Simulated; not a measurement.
# F6SnCu, PBEsol with spin-orbit coupling: a self-consistent calculation at fixed positions

Program: an electronic-structure code (development build), plane waves with its own PAW datasets. The cell is strained, with displaced atoms. It was generated, and needn't be a real material.

## Input

Lengths are in Å, energies in eV and positions fractional. Keys for the starting density, mixing and convergence are left out.

```yaml
crystal:
  lattice:
    - [3.137541, 1.481297, 4.322252]
    - [-2.470113, 4.767842, -0.018572]
    - [-2.531433, 1.646736, 4.212959]
  atoms:
    - { symbol: F, position: [0.747194, 0.247556, 0.118967] }
    - { symbol: F, position: [0.249914, 0.755724, 0.883727] }
    - { symbol: F, position: [0.723599, 0.59682, 0.540923] }
    - { symbol: F, position: [0.27885, 0.38272, 0.470431] }
    - { symbol: Sn, position: [0.488765, 0.481545, 0.017053] }
    - { symbol: Cu, position: [0.99655, 0.988779, 0.988116], spin: 1, spin_axis: [-0.25755, 0.58382, -0.76995] }
    - { symbol: F, position: [0.254165, 0.132543, 0.099049] }
    - { symbol: F, position: [0.761232, 0.883947, 0.886385] }
kpoints:
  mp_grid: { grid: [4, 4, 5], shift: [0.0, 0.0, 0.0] }
magnetization:
  noncollinear: true
  spin_orbit: true
scf:
  occupations: { method: fermi_dirac }
hamiltonian:
  pseudopotentials: { kind: paw_fr }
  xc: pbesol
basis:
  ecutwfc: 420
```

## Result

- Free energy: -17343.0361 eV per cell, -2167.8795 eV per atom (its zero depends on the PAW datasets)
- Energy extrapolated to zero smearing: -17343.0051 eV per cell
- Valence electrons: 75
- k-points at the start of the run: 80
- Spin: spinor wavefunctions
- Total spin moment of the cell: about (0.0, -0.6, -0.8) μB

Electrons near each atom are the smooth valence density's integral over a sphere (radii in Å: F 0.96, Sn 1.40, Cu 1.40). The spheres may overlap, only waves up to 11 Å⁻¹ are summed, and the values aren't ionic charges. The spin moments are the program's own, under a smooth weight round each atom that overlaps its neighbours', so an atom can show some of a neighbour's spin and they needn't add up to the total.

| Atom | Electrons | Spin moment (x, y, z), μB |
|---|---|---|
| F 1 | 6.70 | 0.00, -0.03, -0.04 |
| F 2 | 6.69 | 0.00, -0.04, -0.05 |
| F 3 | 6.71 | 0.00, -0.02, -0.02 |
| F 4 | 6.76 | 0.00, -0.02, -0.02 |
| Sn 5 | 12.85 | 0.00, -0.01, -0.01 |
| Cu 6 | 18.82 | -0.03, -0.47, -0.57 |
| F 7 | 6.71 | 0.00, -0.04, -0.05 |
| F 8 | 6.72 | -0.01, -0.09, -0.11 |

Long-wave Fourier components of the smooth valence density, as its integral over the cell times exp(-iG·r), in electrons:

| h k l | d, Å | Re | Im |
|---|---|---|---|
| 1 0 0 | 4.708 | 4.03 | -0.34 |
| 0 1 0 | 4.393 | 5.56 | -1.12 |
| 0 1 1 | 4.380 | 7.13 | 2.60 |
| 1 0 1 | 4.251 | 6.31 | 1.95 |
| 1 -1 0 | 3.896 | 30.8 | -2.08 |
| 0 0 1 | 3.804 | 31.5 | 0.95 |
| 1 1 1 | 3.796 | 29.9 | 4.09 |
| 1 -1 -1 | 2.828 | 14.7 | -1.59 |
| 1 1 0 | 2.795 | 19.6 | 3.14 |
| 2 0 1 | 2.754 | 15.2 | 1.74 |
| 0 2 1 | 2.684 | 6.44 | 4.45 |
| 1 -1 1 | 2.627 | 8.77 | -0.14 |
| 1 1 2 | 2.590 | 4.62 | 3.22 |
| 2 -1 0 | 2.424 | 4.75 | -0.63 |

This state isn't known to be the ground state.
